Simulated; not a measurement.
# SrTe6B2Be, PBE: a self-consistent calculation at fixed positions

Program: an electronic-structure code (development build), plane waves with its own PAW datasets. The cell is a known structure type with other elements put in, at an estimated volume. It was generated, and needn't be a real material.

## Input

Lengths are in Å, energies in eV and positions fractional. Keys for the starting density, mixing and convergence are left out.

```yaml
crystal:
  lattice:
    - [3.27202, 5.667302, 0.0]
    - [-3.27202, 5.667302, 0.0]
    - [-3.27202, 1.889096, 7.402711]
  atoms:
    - { symbol: Sr, position: [0.0, 0.0, 0.0] }
    - { symbol: Te, position: [0.46, 0.213, 0.738] }
    - { symbol: Te, position: [0.327, 0.722, 0.738] }
    - { symbol: Te, position: [0.951, 0.589, 0.738] }
    - { symbol: Te, position: [0.54, 0.787, 0.262] }
    - { symbol: Te, position: [0.673, 0.278, 0.262] }
    - { symbol: Te, position: [0.049, 0.411, 0.262] }
    - { symbol: B, position: [0.262, 0.476, 0.786] }
    - { symbol: B, position: [0.738, 0.524, 0.214] }
    - { symbol: Be, position: [0.5, 0.0, 0.5] }
kpoints:
  mp_grid: { grid: [4, 4, 3], shift: [0.0, 0.5, 0.0] }
magnetization:
  spin_polarized: false
scf:
  occupations: { method: fermi_dirac, width: 0.1009 }
  lower_state_search: "off"
hamiltonian:
  pseudopotentials: { kind: paw }
  xc: pbe
basis:
  ecutwfc: 420
```

## Result

- Free energy: -45814.3642 eV per cell, -4581.4364 eV per atom (its zero depends on the PAW datasets)
- Energy extrapolated to zero smearing: -45814.2534 eV per cell
- Valence electrons: 114
- k-points at the start of the run: 24
- Spin: not polarised

Electrons near each atom are the smooth valence density's integral over a sphere (radii in Å: Sr 1.40, Te 1.40, B 1.15, Be 1.31). The spheres may overlap, only waves up to 11 Å⁻¹ are summed, and the values aren't ionic charges.

| Atom | Electrons |
|---|---|
| Sr 1 | 7.98 |
| Te 2 | 14.58 |
| Te 3 | 14.58 |
| Te 4 | 14.58 |
| Te 5 | 14.58 |
| Te 6 | 14.58 |
| Te 7 | 14.58 |
| B 8 | 4.59 |
| B 9 | 4.59 |
| Be 10 | 1.35 |

Long-wave Fourier components of the smooth valence density, as its integral over the cell times exp(-iG·r), in electrons:

| h k l | d, Å | Re | Im |
|---|---|---|---|
| 0 0 1 | 7.403 | 1.51 | 0.00 |
| 1 0 0 | 5.491 | -7.03 | 0.00 |
| 1 1 0 | 5.491 | -7.03 | 0.00 |
| 0 1 1 | 5.491 | -7.03 | 0.00 |
| 1 0 -1 | 5.048 | -16.7 | 0.00 |
| 1 1 1 | 5.048 | -16.7 | 0.00 |
| 0 1 0 | 5.048 | -16.8 | 0.00 |
| 1 0 1 | 3.966 | 30.4 | 0.00 |
| 1 1 -1 | 3.966 | 30.4 | 0.00 |
| 0 1 2 | 3.966 | 30.4 | 0.00 |
| 0 0 2 | 3.701 | -62.5 | 0.00 |
| 1 0 -2 | 3.496 | 16.1 | 0.00 |
| 1 1 2 | 3.496 | 16.1 | 0.00 |
| 0 1 -1 | 3.496 | 16.1 | 0.00 |

This state isn't known to be the ground state.
